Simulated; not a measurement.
# GeSc, PBEsol: a self-consistent calculation at fixed positions

Program: an electronic-structure code (development build), plane waves with its own PAW datasets. The cell is a known structure type with other elements put in, at an estimated volume. It was generated, and needn't be a real material.

## Input

Lengths are in Å, energies in eV and positions fractional. Keys for the starting density, mixing and convergence are left out.

```yaml
crystal:
  lattice:
    - [0.0, 2.661093, 2.661093]
    - [2.661093, 0.0, 2.661093]
    - [2.661093, 2.661093, 0.0]
  atoms:
    - { symbol: Ge, position: [0.5, 0.5, 0.5] }
    - { symbol: Sc, position: [0.0, 0.0, 0.0] }
kpoints:
  mp_grid: { grid: [6, 6, 6], shift: [0.0, 0.0, 0.0] }
magnetization:
  spin_polarized: false
scf:
  occupations: { method: fermi_dirac }
  lower_state_search: "off"
hamiltonian:
  pseudopotentials: { kind: paw }
  xc: pbesol
basis:
  ecutwfc: 420
```

## Result

- Free energy: -6366.0566 eV per cell, -3183.0283 eV per atom (its zero depends on the PAW datasets)
- Energy extrapolated to zero smearing: -6366.0363 eV per cell
- Valence electrons: 25
- k-points at the start of the run: 16
- Spin: not polarised

Electrons near each atom are the smooth valence density's integral over a sphere (radii in Å: Ge 1.40, Sc 1.40). The spheres may overlap, only waves up to 11 Å⁻¹ are summed, and the values aren't ionic charges.

| Atom | Electrons |
|---|---|
| Ge 1 | 13.22 |
| Sc 2 | 9.78 |

Long-wave Fourier components of the smooth valence density, as the integral over the cell of the density times exp(-iG·r), in electrons:

| h k l | d, Å | Re | Im |
|---|---|---|---|
| 0 0 1 | 3.073 | -3.37 | 0.00 |
| 0 1 0 | 3.073 | -3.37 | 0.00 |
| 1 0 0 | 3.073 | -3.37 | 0.00 |
| 1 1 1 | 3.073 | -3.37 | 0.00 |
| 0 1 1 | 2.661 | 14.6 | 0.00 |
| 1 0 1 | 2.661 | 14.6 | 0.00 |
| 1 1 0 | 2.661 | 14.6 | 0.00 |
| 0 1 -1 | 1.882 | 10.6 | 0.00 |
| 1 0 -1 | 1.882 | 10.6 | 0.00 |
| 1 1 2 | 1.882 | 10.6 | 0.00 |
| 1 2 1 | 1.882 | 10.6 | 0.00 |
| 1 -1 0 | 1.882 | 10.6 | 0.00 |
| 2 1 1 | 1.882 | 10.6 | 0.00 |
| 0 1 2 | 1.605 | -3.15 | 0.00 |

This state isn't known to be the ground state.
